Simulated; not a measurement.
# CoTm, PBE: a self-consistent calculation at fixed positions

Program: an electronic-structure code (development build), plane waves with its own PAW datasets. The cell is a known structure type with other elements put in, then strained and with its atoms displaced. It was generated, and needn't be a real material.

## Input

Lengths are in Å, energies in eV and positions fractional. Keys for the starting density, mixing and convergence are left out.

```yaml
crystal:
  lattice:
    - [3.145239, -0.013715, -0.016158]
    - [-0.013715, 3.266028, 0.011103]
    - [-0.016158, 0.011103, 3.338339]
  atoms:
    - { symbol: Co, position: [0.946026, 0.038357, 0.090901] }
    - { symbol: Tm, position: [0.483266, 0.553121, 0.519566] }
kpoints:
  mp_grid: { grid: [6, 6, 5], shift: [0.5, 0.5, 0.0] }
magnetization:
  spin_polarized: false
scf:
  occupations: { method: fermi_dirac }
  lower_state_search: "off"
hamiltonian:
  pseudopotentials: { kind: paw }
  xc: pbe
basis:
  ecutwfc: 420
```

## Result

- Free energy: -18037.1308 eV per cell, -9018.5654 eV per atom (its zero depends on the PAW datasets)
- Energy extrapolated to zero smearing: -18036.9209 eV per cell
- Valence electrons: 40
- k-points at the start of the run: 90
- Spin: not polarised

Electrons near each atom are the smooth valence density's integral over a sphere (radii in Å: Co 1.39, Tm 1.40). The spheres may overlap, only waves up to 11 Å⁻¹ are summed, and the values aren't ionic charges.

| Atom | Electrons |
|---|---|
| Co 1 | 16.63 |
| Tm 2 | 21.15 |

Long-wave Fourier components of the smooth valence density, as its integral over the cell times exp(-iG·r), in electrons:

| h k l | d, Å | Re | Im |
|---|---|---|---|
| 0 0 1 | 3.338 | -5.40 | -5.18 |
| 0 1 0 | 3.266 | -2.80 | 2.27 |
| 1 0 0 | 3.145 | -3.90 | 2.62 |
| 0 1 1 | 2.342 | 19.4 | -13.7 |
| 0 1 -1 | 2.327 | 23.1 | 0.74 |
| 1 0 -1 | 2.300 | 19.3 | 11.4 |
| 1 0 1 | 2.278 | 23.3 | -2.69 |
| 1 -1 0 | 2.275 | 20.6 | 11.3 |
| 1 1 0 | 2.256 | 23.0 | -1.88 |
| 1 -1 -1 | 1.890 | -5.57 | 2.45 |
| 1 1 -1 | 1.871 | -3.73 | 6.71 |
| 1 -1 1 | 1.870 | -1.31 | -3.28 |
| 1 1 1 | 1.867 | -2.16 | -0.36 |
| 0 0 2 | 1.669 | 12.5 | -9.60 |

This state isn't known to be the ground state.
